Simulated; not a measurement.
# Se4Au4, a composed functional: a self-consistent calculation at fixed positions

Program: an electronic-structure code (development build), plane waves with its own PAW datasets. The cell matches entry 1510297 of the Crystallography Open Database, at 1.032 times its volume per atom.

## Input

Lengths are in Å, energies in eV and positions fractional. Keys for the starting density, mixing and convergence are left out.

```yaml
crystal:
  lattice:
    - [0.0, 3.728851, 0.0]
    - [6.165236, -1.864425, 0.0]
    - [1.93872, 0.0, -8.29833]
  atoms:
    - { symbol: Se, position: [0.329, 0.658, 0.313] }
    - { symbol: Se, position: [0.671, 0.342, 0.687] }
    - { symbol: Se, position: [0.393, 0.786, 0.725] }
    - { symbol: Se, position: [0.607, 0.214, 0.275] }
    - { symbol: Au, position: [0.3547, 0.7094, 0.0192] }
    - { symbol: Au, position: [0.6453, 0.2906, 0.9808] }
    - { symbol: Au, position: [0.0335, 0.067, 0.7039] }
    - { symbol: Au, position: [0.9665, 0.933, 0.2961] }
kpoints:
  mp_grid: { grid: [5, 3, 2], shift: [0.5, 0.5, 0.0] }
magnetization:
  spin_polarized: false
scf:
  occupations: { method: fermi_dirac }
  lower_state_search: "off"
hamiltonian:
  pseudopotentials: { kind: paw }
  xc: { exchange: r2scan, correlation: pbe }
basis:
  ecutwfc: 500
```

## Result

- Free energy: -74558.0312 eV per cell, -9319.7539 eV per atom (its zero depends on the PAW datasets)
- Energy extrapolated to zero smearing: -74558.0242 eV per cell
- Valence electrons: 140
- k-points at the start of the run: 16
- Spin: not polarised

Electrons near each atom are the smooth valence density's integral over a sphere (radii in Å: Se 1.40, Au 1.40). The spheres may overlap, only waves up to 11 Å⁻¹ are summed, and the values aren't ionic charges.

| Atom | Electrons |
|---|---|
| Se 1 | 15.14 |
| Se 2 | 15.14 |
| Se 3 | 15.12 |
| Se 4 | 15.12 |
| Au 5 | 17.85 |
| Au 6 | 17.85 |
| Au 7 | 17.92 |
| Au 8 | 17.92 |

Long-wave Fourier components of the smooth valence density, as its integral over the cell times exp(-iG·r), in electrons:

| h k l | d, Å | Re | Im |
|---|---|---|---|
| 0 0 1 | 8.298 | 8.78 | 0.00 |
| 0 1 0 | 6.004 | 12.7 | 0.00 |
| 0 1 1 | 5.494 | -0.50 | 0.00 |
| 0 1 -1 | 4.411 | -20.9 | 0.00 |
| 0 0 2 | 4.149 | -38.1 | 0.00 |
| 0 1 2 | 3.847 | -31.0 | 0.00 |
| 1 -1 0 | 3.561 | -20.4 | 0.00 |
| 1 0 0 | 3.561 | -20.4 | 0.00 |
| 1 -1 -1 | 3.356 | -17.5 | 0.00 |
| 1 0 1 | 3.356 | -17.5 | 0.00 |
| 1 0 -1 | 3.195 | -13.1 | 0.00 |
| 1 -1 1 | 3.195 | -13.1 | 0.00 |
| 0 1 -2 | 3.099 | -14.3 | 0.00 |
| 0 2 1 | 3.054 | -31.1 | 0.00 |

This state isn't known to be the ground state.
